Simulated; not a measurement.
# Co2O6Pb2, PBE +U: a self-consistent calculation at fixed positions

Program: an electronic-structure code (development build), plane waves with its own PAW datasets. The cell is a known structure type with other elements put in, at an estimated volume. It was generated, and needn't be a real material.

## Input

Lengths are in Å, energies in eV and positions fractional. Keys for the starting density, mixing and convergence are left out.

```yaml
crystal:
  lattice:
    - [0.0, 3.89241107, 3.89241107]
    - [3.89241107, 0.0, 3.89241107]
    - [3.89241107, 3.89241107, 0.0]
  atoms:
    - { symbol: Co, position: [0.0, 0.0, 0.0], spin: 5.0 }
    - { symbol: Co, position: [0.5, 0.5, 0.5], spin: 5.0 }
    - { symbol: O, position: [0.75, 0.25, 0.25] }
    - { symbol: O, position: [0.25, 0.75, 0.75] }
    - { symbol: O, position: [0.25, 0.75, 0.25] }
    - { symbol: O, position: [0.75, 0.25, 0.75] }
    - { symbol: O, position: [0.25, 0.25, 0.75] }
    - { symbol: O, position: [0.75, 0.75, 0.25] }
    - { symbol: Pb, position: [0.25, 0.25, 0.25] }
    - { symbol: Pb, position: [0.75, 0.75, 0.75] }
kpoints:
  mp_grid: { grid: [4, 4, 4], shift: [0.0, 0.0, 0.0] }
magnetization:
  spin_polarized: true
scf:
  occupations: { method: fermi_dirac, width: 0.03 }
hamiltonian:
  pseudopotentials: { kind: paw }
  xc: pbe
  hubbard:
    projectors: all-electron-ortho-atomic
    sites: [{ species: Co, l: d, u_eff: 6.31 }]
basis:
  ecutwfc: 420
```

## Result

- Free energy: -37456.4151 eV per cell, -3745.6415 eV per atom (its zero depends on the PAW datasets)
- Energy extrapolated to zero smearing: -37456.4039 eV per cell
- Valence electrons: 98
- k-points at the start of the run: 36 (the crystal's symmetry wasn't imposed)
- Spin: collinear
- Total spin moment of the cell: about 3.1 μB

Electrons near each atom are the smooth valence density's integral over a sphere (radii in Å: Co 1.39, O 0.95, Pb 1.40). The spheres may overlap, only waves up to 11 Å⁻¹ are summed, and the values aren't ionic charges. The spin moments are the program's own, from other spheres that don't overlap.

| Atom | Electrons | Spin moment, μB |
|---|---|---|
| Co 1 | 17.38 | 2.12 |
| Co 2 | 17.38 | 2.12 |
| O 3 | 5.59 | -0.23 |
| O 4 | 5.59 | -0.23 |
| O 5 | 5.60 | -0.23 |
| O 6 | 5.60 | -0.23 |
| O 7 | 5.59 | -0.24 |
| O 8 | 5.59 | -0.24 |
| Pb 9 | 11.70 | -0.03 |
| Pb 10 | 11.70 | -0.03 |

Long-wave Fourier components of the smooth valence density, as the integral over the cell of the density times exp(-iG·r), in electrons:

| h k l | d, Å | Re | Im |
|---|---|---|---|
| 0 1 1 | 3.892 | 19.2 | 0.00 |
| 1 0 1 | 3.892 | 19.2 | 0.00 |
| 1 1 0 | 3.892 | 19.2 | 0.00 |
| 1 2 1 | 2.752 | 28.8 | 0.00 |
| 2 1 1 | 2.752 | 28.7 | 0.00 |
| 0 1 -1 | 2.752 | 28.7 | 0.00 |
| 1 0 -1 | 2.752 | 28.8 | 0.00 |
| 1 1 2 | 2.752 | 28.7 | 0.00 |
| 1 -1 0 | 2.752 | 28.8 | 0.00 |
| 0 1 2 | 2.347 | -0.04 | 0.00 |
| 0 2 1 | 2.347 | 0.04 | 0.00 |
| 1 0 2 | 2.347 | 0.04 | 0.00 |
| 1 2 0 | 2.347 | 0.08 | 0.00 |
| 1 2 2 | 2.347 | 0.04 | 0.00 |

This state isn't known to be the ground state.
